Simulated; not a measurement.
# Pb2I2F2, r2SCAN with spin-orbit coupling: a self-consistent calculation at fixed positions

Program: an electronic-structure code (development build), plane waves with its own PAW datasets. The cell is strained, with displaced atoms. It was generated, and needn't be a real material.

## Input

Lengths are in Å, energies in eV and positions fractional. Keys for the starting density, mixing and convergence are left out.

```yaml
crystal:
  lattice:
    - [4.194222, -0.014435, 0.042426]
    - [-0.014435, 4.352213, 0.048733]
    - [0.088109, 0.101206, 9.015746]
  atoms:
    - { symbol: Pb, position: [0.233865, 0.248693, 0.159989] }
    - { symbol: Pb, position: [0.751315, 0.731528, 0.834047] }
    - { symbol: I, position: [0.261166, 0.23865, 0.656518] }
    - { symbol: I, position: [0.760746, 0.767309, 0.340606] }
    - { symbol: F, position: [0.739533, 0.252276, 0.997476] }
    - { symbol: F, position: [0.241838, 0.747074, 0.002272] }
kpoints:
  mp_grid: { grid: [4, 4, 2], shift: [0.0, 0.0, 0.5] }
magnetization:
  noncollinear: true
  spin_orbit: true
scf:
  occupations: { method: fermi_dirac }
hamiltonian:
  pseudopotentials: { kind: paw_fr }
  xc: r2scan
basis:
  ecutwfc: 500
```

## Result

- Free energy: -40429.9023 eV per cell, -6738.3171 eV per atom (its zero depends on the PAW datasets)
- Energy extrapolated to zero smearing: -40429.9023 eV per cell
- Valence electrons: 76
- k-points at the start of the run: 16
- Spin: spinor wavefunctions, with every site's spin moment under 0.01 μB

Electrons near each atom are the smooth valence density's integral over a sphere (radii in Å: Pb 1.40, I 1.40, F 0.96). The spheres may overlap, only waves up to 11 Å⁻¹ are summed, and the values aren't ionic charges.

| Atom | Electrons |
|---|---|
| Pb 1 | 11.73 |
| Pb 2 | 11.73 |
| I 3 | 15.08 |
| I 4 | 15.09 |
| F 5 | 6.69 |
| F 6 | 6.68 |

Long-wave Fourier components of the smooth valence density, as its integral over the cell times exp(-iG·r), in electrons:

| h k l | d, Å | Re | Im |
|---|---|---|---|
| 0 0 1 | 9.013 | 9.52 | 0.09 |
| 0 0 2 | 4.506 | -7.28 | -0.52 |
| 0 1 0 | 4.351 | 1.09 | -0.11 |
| 1 0 0 | 4.194 | 0.94 | 0.04 |
| 0 1 1 | 3.954 | 3.09 | -1.51 |
| 0 1 -1 | 3.884 | -6.86 | 1.25 |
| 1 0 1 | 3.832 | 5.05 | -2.22 |
| 1 0 -1 | 3.773 | -4.11 | 2.01 |
| 0 1 2 | 3.166 | -33.3 | -1.30 |
| 1 0 2 | 3.101 | -33.4 | -0.22 |
| 0 1 -2 | 3.096 | 31.6 | -0.34 |
| 1 0 -2 | 3.040 | 31.9 | -1.50 |
| 1 -1 0 | 3.030 | 24.1 | -1.87 |
| 1 1 0 | 3.009 | -23.9 | 0.84 |

This state isn't known to be the ground state.
